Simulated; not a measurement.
# H2LuRh2, r2SCAN: a self-consistent calculation at fixed positions

Program: an electronic-structure code (development build), plane waves with its own PAW datasets. The cell is disordered. It was generated, and needn't be a real material.

## Input

Lengths are in Å, energies in eV and positions fractional. Keys for the starting density, mixing and convergence are left out.

```yaml
crystal:
  lattice:
    - [3.585198, -2.058827, 0.928841]
    - [0.540813, 4.163875, -1.540716]
    - [0.637573, 0.715467, 4.05849]
  atoms:
    - { symbol: H, position: [0.345479, 0.806641, 0.992423] }
    - { symbol: H, position: [0.308982, 0.65004, 0.251292] }
    - { symbol: Lu, position: [0.312698, 0.109365, 0.483013] }
    - { symbol: Rh, position: [0.710094, 0.640315, 0.91619] }
    - { symbol: Rh, position: [0.975304, 0.277517, 0.07956] }
kpoints:
  mp_grid: { grid: [5, 5, 5], shift: [0.5, 0.0, 0.0] }
magnetization:
  spin_polarized: false
scf:
  occupations: { method: fermi_dirac }
  lower_state_search: "off"
hamiltonian:
  pseudopotentials: { kind: paw }
  xc: r2scan
basis:
  ecutwfc: 500
```

## Result

- Free energy: -27605.8261 eV per cell, -5521.1652 eV per atom (its zero depends on the PAW datasets)
- Energy extrapolated to zero smearing: -27605.7777 eV per cell
- Valence electrons: 61
- k-points at the start of the run: 63
- Spin: not polarised

Electrons near each atom are the smooth valence density's integral over a sphere (radii in Å: H 0.66, Lu 1.40, Rh 1.40). The spheres may overlap, only waves up to 11 Å⁻¹ are summed, and the values aren't ionic charges.

| Atom | Electrons |
|---|---|
| H 1 | 0.58 |
| H 2 | 0.66 |
| Lu 3 | 22.91 |
| Rh 4 | 16.27 |
| Rh 5 | 16.41 |

Long-wave Fourier components of the smooth valence density, as its integral over the cell times exp(-iG·r), in electrons:

| h k l | d, Å | Re | Im |
|---|---|---|---|
| 0 1 0 | 4.042 | 4.58 | -14.0 |
| 0 0 1 | 4.022 | 3.79 | -2.53 |
| 1 0 0 | 3.744 | 1.27 | -4.87 |
| 1 -1 0 | 3.553 | 11.5 | -10.8 |
| 1 0 1 | 3.093 | 6.66 | 20.5 |
| 1 -1 1 | 3.073 | 5.95 | 28.3 |
| 0 1 -1 | 2.930 | -10.4 | 12.6 |
| 0 1 1 | 2.778 | -28.6 | 5.52 |
| 1 0 -1 | 2.486 | 16.8 | 26.6 |
| 1 -1 -1 | 2.382 | -4.97 | 13.0 |
| 1 1 0 | 2.320 | -17.0 | -21.9 |
| 1 -2 0 | 2.184 | -1.76 | -14.2 |
| 1 1 1 | 2.105 | 6.97 | -6.74 |
| 1 -2 1 | 2.087 | -22.9 | 0.23 |

This state isn't known to be the ground state.
